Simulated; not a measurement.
# BaTiS3, a composed functional: a self-consistent calculation at fixed positions

Program: an electronic-structure code (development build), plane waves with its own PAW datasets. The cell is a known structure type with other elements put in, then strained and with its atoms displaced. It was generated, and needn't be a real material.

## Input

Lengths are in Å, energies in eV and positions fractional. Keys for the starting density, mixing and convergence are left out.

```yaml
crystal:
  lattice:
    - [4.511962, -0.037869, -0.094438]
    - [-0.025035, 4.612155, 0.067578]
    - [-0.08171, 0.080823, 4.530842]
  atoms:
    - { symbol: Ba, position: [0.977009, 0.9775, 0.044773], spin: 0.0 }
    - { symbol: Ti, position: [0.488214, 0.460473, 0.483595], spin: 1.0 }
    - { symbol: S, position: [0.539002, 0.509458, 0.018887], spin: 0.0 }
    - { symbol: S, position: [0.970234, 0.430953, 0.477533], spin: 0.0 }
    - { symbol: S, position: [0.540607, 0.029041, 0.508162], spin: 0.0 }
kpoints:
  mp_grid: { grid: [4, 4, 4], shift: [0, 0, 0] }
magnetization:
  spin_polarized: true
scf:
  occupations: { method: gaussian, width: 0.0535 }
hamiltonian:
  pseudopotentials: { kind: paw }
  xc: { exchange: pbe, correlation: pbe, exx: { coeff: 0.183 } }
basis:
  ecutwfc: 420
```

## Result

- Free energy: -11165.3651 eV per cell, -2233.0730 eV per atom (its zero depends on the PAW datasets)
- Energy extrapolated to zero smearing: -11165.3651 eV per cell
- Valence electrons: 40
- k-points at the start of the run: 36
- Spin: collinear, with every site's spin moment under 0.01 μB

Electrons near each atom are the smooth valence density's integral over a sphere (radii in Å: Ba 1.40, Ti 1.40, S 1.32). The spheres may overlap, only waves up to 11 Å⁻¹ are summed, and the values aren't ionic charges.

| Atom | Electrons |
|---|---|
| Ba 1 | 7.44 |
| Ti 2 | 11.91 |
| S 3 | 5.65 |
| S 4 | 5.68 |
| S 5 | 5.75 |

Long-wave Fourier components of the smooth valence density, as the integral over the cell of the density times exp(-iG·r), in electrons:

| h k l | d, Å | Re | Im |
|---|---|---|---|
| 0 1 0 | 4.610 | -7.10 | -3.83 |
| 0 0 1 | 4.527 | -7.75 | -3.54 |
| 1 0 0 | 4.509 | -7.40 | 3.04 |
| 0 1 1 | 3.283 | 7.76 | 5.13 |
| 1 0 -1 | 3.258 | 8.16 | 1.02 |
| 1 -1 0 | 3.244 | 8.47 | -0.97 |
| 1 1 0 | 3.203 | 8.56 | 2.20 |
| 0 1 -1 | 3.179 | 7.85 | 3.75 |
| 1 0 1 | 3.135 | 8.32 | 0.10 |
| 1 -1 -1 | 2.702 | 2.74 | 1.73 |
| 1 1 -1 | 2.621 | 1.65 | -0.26 |
| 1 1 1 | 2.608 | 1.82 | -3.13 |
| 1 -1 1 | 2.576 | 1.87 | -1.19 |
| 0 2 0 | 2.305 | 10.3 | 3.56 |

This state isn't known to be the ground state. A hybrid can settle in a wrong state on a partly filled d or f shell, so these values are doubtful.
